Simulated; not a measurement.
# Tl8P2Ag6, LDA: a self-consistent calculation at fixed positions

Program: an electronic-structure code (development build), plane waves with its own PAW datasets. The cell is a known structure type with other elements put in, then strained and with its atoms displaced. It was generated, and needn't be a real material.

## Input

Lengths are in Å, energies in eV and positions fractional. Keys for the starting density, mixing and convergence are left out.

```yaml
crystal:
  lattice:
    - [8.011296, -0.10925, -0.035081]
    - [-0.094629, 6.777888, 0.000693]
    - [-0.029104, 0.000664, 6.577265]
  atoms:
    - { symbol: Tl, position: [0.502622, 0.361225, 0.142933] }
    - { symbol: Tl, position: [0.99769, 0.644356, 0.633999] }
    - { symbol: Tl, position: [0.260209, 0.152836, 0.641121] }
    - { symbol: Tl, position: [0.240666, 0.867457, 0.141694] }
    - { symbol: Tl, position: [0.740184, 0.131364, 0.638862] }
    - { symbol: Tl, position: [0.753545, 0.854822, 0.142431] }
    - { symbol: P, position: [0.488922, 0.659573, 0.003416] }
    - { symbol: P, position: [0.999328, 0.332787, 0.502267] }
    - { symbol: Ag, position: [0.499773, 0.367823, 0.483105] }
    - { symbol: Ag, position: [0.990832, 0.664411, 0.0007] }
    - { symbol: Tl, position: [0.499091, 0.67967, 0.650585] }
    - { symbol: Tl, position: [0.99873, 0.318337, 0.1494] }
    - { symbol: Ag, position: [0.265973, 0.184102, 0.987109] }
    - { symbol: Ag, position: [0.25063, 0.836139, 0.486729] }
    - { symbol: Ag, position: [0.748172, 0.167773, 0.974331] }
    - { symbol: Ag, position: [0.755403, 0.833534, 0.498734] }
kpoints:
  mp_grid: { grid: [3, 3, 3], shift: [0.0, 0.0, 0.0] }
magnetization:
  spin_polarized: false
scf:
  occupations: { method: fermi_dirac }
  lower_state_search: "off"
hamiltonian:
  pseudopotentials: { kind: paw }
  xc: lda
basis:
  ecutwfc: 420
```

## Result

- Free energy: -135354.3522 eV per cell, -8459.6470 eV per atom (its zero depends on the PAW datasets)
- Energy extrapolated to zero smearing: -135354.2709 eV per cell
- Valence electrons: 228
- k-points at the start of the run: 14
- Spin: not polarised

Electrons near each atom are the smooth valence density's integral over a sphere (radii in Å: Tl 1.40, P 1.39, Ag 1.40). The spheres may overlap, only waves up to 11 Å⁻¹ are summed, and the values aren't ionic charges.

| Atom | Electrons |
|---|---|
| Tl 1 | 11.96 |
| Tl 2 | 11.75 |
| Tl 3 | 11.77 |
| Tl 4 | 11.77 |
| Tl 5 | 11.94 |
| Tl 6 | 11.73 |
| P 7 | 4.92 |
| P 8 | 4.86 |
| Ag 9 | 18.62 |
| Ag 10 | 18.45 |
| Tl 11 | 11.78 |
| Tl 12 | 11.67 |
| Ag 13 | 18.70 |
| Ag 14 | 18.67 |
| Ag 15 | 18.71 |
| Ag 16 | 18.79 |

Long-wave Fourier components of the smooth valence density, as its integral over the cell times exp(-iG·r), in electrons:

| h k l | d, Å | Re | Im |
|---|---|---|---|
| 1 0 0 | 8.009 | -1.99 | 1.20 |
| 0 1 0 | 6.776 | 13.2 | 0.83 |
| 0 0 1 | 6.577 | -0.75 | 0.12 |
| 1 -1 0 | 5.245 | 5.11 | -19.9 |
| 1 0 -1 | 5.105 | 25.6 | 1.44 |
| 1 1 0 | 5.104 | -0.23 | 22.2 |
| 1 0 1 | 5.061 | 21.0 | -0.37 |
| 0 1 1 | 4.720 | 1.54 | -23.4 |
| 0 1 -1 | 4.719 | -0.37 | -27.7 |
| 1 -1 -1 | 4.112 | -7.90 | 1.96 |
| 1 -1 1 | 4.089 | -14.6 | -6.39 |
| 1 1 -1 | 4.043 | -11.5 | 7.45 |
| 1 1 1 | 4.021 | -14.4 | -2.52 |
| 2 0 0 | 4.004 | -23.6 | 5.54 |

This state isn't known to be the ground state.
